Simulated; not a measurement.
# Eu5Cu5Ga15, PBE: a self-consistent calculation at fixed positions

Program: an electronic-structure code (development build), plane waves with its own PAW datasets. The cell is a slab in vacuum. It was generated, and needn't be a real material.

## Input

Lengths are in Å, energies in eV and positions fractional. Keys for the starting density, mixing and convergence are left out.

```yaml
crystal:
  lattice:
    - [4.297463, 0.0, 0.0]
    - [-2.178233, 5.767357, 0.0]
    - [0.0, 0.0, 35.99546223]
  atoms:
    - { symbol: Eu, position: [0.216492, 0.398814, 0.28111932] }
    - { symbol: Eu, position: [0.373369, 0.662376, 0.38858188] }
    - { symbol: Eu, position: [0.497931, 0.919293, 0.49952417] }
    - { symbol: Eu, position: [0.656074, 0.207232, 0.60935617] }
    - { symbol: Eu, position: [0.804896, 0.460548, 0.72000668] }
    - { symbol: Cu, position: [0.537139, 0.073904, 0.23614088] }
    - { symbol: Cu, position: [0.685881, 0.332849, 0.34536088] }
    - { symbol: Cu, position: [0.839995, 0.599079, 0.4563129] }
    - { symbol: Cu, position: [0.971406, 0.853168, 0.56825399] }
    - { symbol: Cu, position: [0.115408, 0.127196, 0.67714929] }
    - { symbol: Ga, position: [0.910323, 0.826978, 0.25239186] }
    - { symbol: Ga, position: [0.059652, 0.091245, 0.36352419] }
    - { symbol: Ga, position: [0.223282, 0.367982, 0.47205662] }
    - { symbol: Ga, position: [0.367456, 0.621951, 0.58161779] }
    - { symbol: Ga, position: [0.530075, 0.893713, 0.69395467] }
    - { symbol: Ga, position: [0.497369, 0.971623, 0.30799207] }
    - { symbol: Ga, position: [0.65031, 0.23845, 0.41663074] }
    - { symbol: Ga, position: [0.788948, 0.484326, 0.52566969] }
    - { symbol: Ga, position: [0.938544, 0.751777, 0.6364212] }
    - { symbol: Ga, position: [0.084539, 0.022913, 0.74787598] }
    - { symbol: Ga, position: [0.882903, 0.746467, 0.32084636] }
    - { symbol: Ga, position: [0.043305, 0.003265, 0.4319136] }
    - { symbol: Ga, position: [0.172933, 0.25659, 0.54204637] }
    - { symbol: Ga, position: [0.319619, 0.534277, 0.65141451] }
    - { symbol: Ga, position: [0.478551, 0.78985, 0.76385912] }
kpoints:
  mp_grid: { grid: [5, 3, 1], shift: [0.5, 0.0, 0.0] }
magnetization:
  spin_polarized: false
scf:
  occupations: { method: fermi_dirac }
  lower_state_search: "off"
hamiltonian:
  pseudopotentials: { kind: paw }
  xc: pbe
efield:
  axis: 3
  dipole_correction: true
basis:
  ecutwfc: 420
```

## Result

- Free energy: -133677.7316 eV per cell, -5347.1093 eV per atom (its zero depends on the PAW datasets)
- Energy extrapolated to zero smearing: -133675.4431 eV per cell
- Valence electrons: 375
- k-points at the start of the run: 8
- Spin: not polarised

Electrons near each atom are the smooth valence density's integral over a sphere (radii in Å: Eu 1.40, Cu 1.40, Ga 1.40). The spheres may overlap, only waves up to 11 Å⁻¹ are summed, and the values aren't ionic charges.

| Atom | Electrons |
|---|---|
| Eu 1 | 14.66 |
| Eu 2 | 14.68 |
| Eu 3 | 14.68 |
| Eu 4 | 14.68 |
| Eu 5 | 14.67 |
| Cu 6 | 18.24 |
| Cu 7 | 18.60 |
| Cu 8 | 18.64 |
| Cu 9 | 18.60 |
| Cu 10 | 18.56 |
| Ga 11 | 11.91 |
| Ga 12 | 12.10 |
| Ga 13 | 12.07 |
| Ga 14 | 12.09 |
| Ga 15 | 12.06 |
| Ga 16 | 12.10 |
| Ga 17 | 12.06 |
| Ga 18 | 12.08 |
| Ga 19 | 12.11 |
| Ga 20 | 11.92 |
| Ga 21 | 12.29 |
| Ga 22 | 12.26 |
| Ga 23 | 12.25 |
| Ga 24 | 12.25 |
| Ga 25 | 11.93 |

Long-wave Fourier components of the smooth valence density, as its integral over the cell times exp(-iG·r), in electrons:

| h k l | d, Å | Re | Im |
|---|---|---|---|
| 0 0 1 | 35.995 | -213 | -5.47 |
| 0 0 2 | 17.998 | -33.4 | -0.62 |
| 0 0 3 | 11.998 | 61.8 | 4.67 |
| 0 0 4 | 8.999 | 29.1 | 1.73 |
| 0 0 5 | 7.199 | -25.8 | -3.29 |
| 0 0 6 | 5.999 | -23.0 | -3.73 |
| 0 1 0 | 5.767 | 22.0 | 5.41 |
| 0 1 1 | 5.695 | -9.01 | -4.38 |
| 0 1 -1 | 5.695 | 26.4 | 2.95 |
| 0 1 2 | 5.492 | -26.9 | -6.60 |
| 0 1 -2 | 5.492 | -48.1 | 6.08 |
| 0 1 3 | 5.198 | 3.08 | -1.29 |
| 0 1 -3 | 5.198 | 12.7 | -18.0 |
| 0 0 7 | 5.142 | 9.01 | 0.41 |

This state isn't known to be the ground state.
